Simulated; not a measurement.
# Er2Rh6B4, PBEsol: a self-consistent calculation at fixed positions

Program: an electronic-structure code (development build), plane waves with its own PAW datasets. The cell is a slab in vacuum. It was generated, and needn't be a real material.

## Input

Lengths are in Å, energies in eV and positions fractional. Keys for the starting density, mixing and convergence are left out.

```yaml
crystal:
  lattice:
    - [5.485301, 0.0, 0.0]
    - [0.052717, -3.174879, 0.0]
    - [0.0, 0.0, 25.20890219]
  atoms:
    - { symbol: Er, position: [0.905124, 0.990849, 0.34364683] }
    - { symbol: Er, position: [0.440467, 0.998245, 0.53667685] }
    - { symbol: Rh, position: [0.16556, 0.527295, 0.43848127] }
    - { symbol: Rh, position: [0.668819, 0.495308, 0.62455821] }
    - { symbol: Rh, position: [0.426502, 0.501624, 0.33718247] }
    - { symbol: Rh, position: [0.909634, 0.462848, 0.53445385] }
    - { symbol: Rh, position: [0.638468, 0.536596, 0.437656] }
    - { symbol: Rh, position: [0.145186, 0.543024, 0.62625948] }
    - { symbol: B, position: [0.928295, 0.047317, 0.47046058] }
    - { symbol: B, position: [0.4015, 0.015995, 0.66281753] }
    - { symbol: B, position: [0.415228, 0.908285, 0.41292151] }
    - { symbol: B, position: [0.890542, 0.018897, 0.59746374] }
kpoints:
  mp_grid: { grid: [4, 6, 1], shift: [0.5, 0.0, 0.0] }
magnetization:
  spin_polarized: false
scf:
  occupations: { method: gaussian, width: 0.0601 }
  lower_state_search: "off"
hamiltonian:
  pseudopotentials: { kind: paw }
  xc: pbesol
efield:
  axis: 3
  dipole_correction: true
basis:
  ecutwfc: 420
```

## Result

- Free energy: -62587.1361 eV per cell, -5215.5947 eV per atom (its zero depends on the PAW datasets)
- Energy extrapolated to zero smearing: -62587.0473 eV per cell
- Valence electrons: 158
- k-points at the start of the run: 12
- Spin: not polarised

Electrons near each atom are the smooth valence density's integral over a sphere (radii in Å: Er 1.40, Rh 1.40, B 1.15). The spheres may overlap, only waves up to 11 Å⁻¹ are summed, and the values aren't ionic charges.

| Atom | Electrons |
|---|---|
| Er 1 | 19.99 |
| Er 2 | 20.04 |
| Rh 3 | 16.61 |
| Rh 4 | 16.50 |
| Rh 5 | 16.04 |
| Rh 6 | 16.56 |
| Rh 7 | 16.68 |
| Rh 8 | 16.35 |
| B 9 | 2.80 |
| B 10 | 2.33 |
| B 11 | 3.37 |
| B 12 | 3.06 |

Long-wave Fourier components of the smooth valence density, as its integral over the cell times exp(-iG·r), in electrons:

| h k l | d, Å | Re | Im |
|---|---|---|---|
| 0 0 1 | 25.209 | -123 | -10.7 |
| 0 0 2 | 12.604 | 45.4 | 6.52 |
| 0 0 3 | 8.403 | 19.0 | 9.25 |
| 0 0 4 | 6.302 | -33.9 | -18.6 |
| 1 0 0 | 5.484 | -3.06 | 4.78 |
| 1 0 1 | 5.359 | 4.77 | -4.30 |
| 1 0 -1 | 5.359 | 1.40 | -2.73 |
| 0 0 5 | 5.042 | 9.11 | 9.46 |
| 1 0 2 | 5.029 | -4.37 | 1.52 |
| 1 0 -2 | 5.029 | -2.87 | -0.58 |
| 1 0 3 | 4.593 | 2.07 | 1.81 |
| 1 0 -3 | 4.593 | 7.63 | 3.04 |
| 0 0 6 | 4.202 | 17.1 | 9.93 |
| 1 0 4 | 4.137 | 0.89 | -3.01 |

This state isn't known to be the ground state.
